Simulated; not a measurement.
# La2CaMoO6, PBE: a self-consistent calculation at fixed positions

Program: an electronic-structure code (development build), plane waves with its own PAW datasets. The cell is a known structure type with other elements put in, at an estimated volume. It was generated, and needn't be a real material.

## Input

Lengths are in Å, energies in eV and positions fractional. Keys for the starting density, mixing and convergence are left out.

```yaml
crystal:
  lattice:
    - [0.0, 4.082228, 4.082228]
    - [4.082228, 0.0, 4.082228]
    - [4.082228, 4.082228, 0.0]
  atoms:
    - { symbol: La, position: [0.25, 0.25, 0.25] }
    - { symbol: La, position: [0.75, 0.75, 0.75] }
    - { symbol: Ca, position: [0.0, 0.0, 0.0] }
    - { symbol: Mo, position: [0.5, 0.5, 0.5] }
    - { symbol: O, position: [0.72814, 0.27186, 0.27186] }
    - { symbol: O, position: [0.27186, 0.72814, 0.27186] }
    - { symbol: O, position: [0.27186, 0.72814, 0.72814] }
    - { symbol: O, position: [0.72814, 0.27186, 0.72814] }
    - { symbol: O, position: [0.27186, 0.27186, 0.72814] }
    - { symbol: O, position: [0.72814, 0.72814, 0.27186] }
kpoints:
  mp_grid: { grid: [4, 4, 4], shift: [0.0, 0.0, 0.0] }
magnetization:
  spin_polarized: false
scf:
  occupations: { method: gaussian, width: 0.1158 }
  lower_state_search: "off"
hamiltonian:
  pseudopotentials: { kind: paw }
  xc: pbe
basis:
  ecutwfc: 420
```

## Result

- Free energy: -22688.0803 eV per cell, -2268.8080 eV per atom (its zero depends on the PAW datasets)
- Energy extrapolated to zero smearing: -22688.0578 eV per cell
- Valence electrons: 82
- k-points at the start of the run: 8
- Spin: not polarised

Electrons near each atom are the smooth valence density's integral over a sphere (radii in Å: La 1.40, Ca 1.40, Mo 1.40, O 0.95). The spheres may overlap, only waves up to 11 Å⁻¹ are summed, and the values aren't ionic charges.

| Atom | Electrons |
|---|---|
| La 1 | 8.09 |
| La 2 | 8.09 |
| Ca 3 | 9.06 |
| Mo 4 | 14.63 |
| O 5 | 5.76 |
| O 6 | 5.76 |
| O 7 | 5.76 |
| O 8 | 5.76 |
| O 9 | 5.76 |
| O 10 | 5.76 |

Long-wave Fourier components of the smooth valence density, as its integral over the cell times exp(-iG·r), in electrons:

| h k l | d, Å | Re | Im |
|---|---|---|---|
| 0 0 1 | 4.714 | -7.34 | 0.00 |
| 0 1 0 | 4.714 | -7.34 | 0.00 |
| 1 0 0 | 4.714 | -7.34 | 0.00 |
| 1 1 1 | 4.714 | -7.34 | 0.00 |
| 0 1 1 | 4.082 | 15.6 | 0.00 |
| 1 0 1 | 4.082 | 15.6 | 0.00 |
| 1 1 0 | 4.082 | 15.6 | 0.00 |
| 0 1 -1 | 2.887 | 12.2 | 0.00 |
| 1 0 -1 | 2.887 | 12.2 | 0.00 |
| 1 1 2 | 2.887 | 12.2 | 0.00 |
| 1 2 1 | 2.887 | 12.2 | 0.00 |
| 1 -1 0 | 2.887 | 12.2 | 0.00 |
| 2 1 1 | 2.887 | 12.2 | 0.00 |
| 0 1 2 | 2.462 | -0.33 | 0.00 |

This state isn't known to be the ground state.
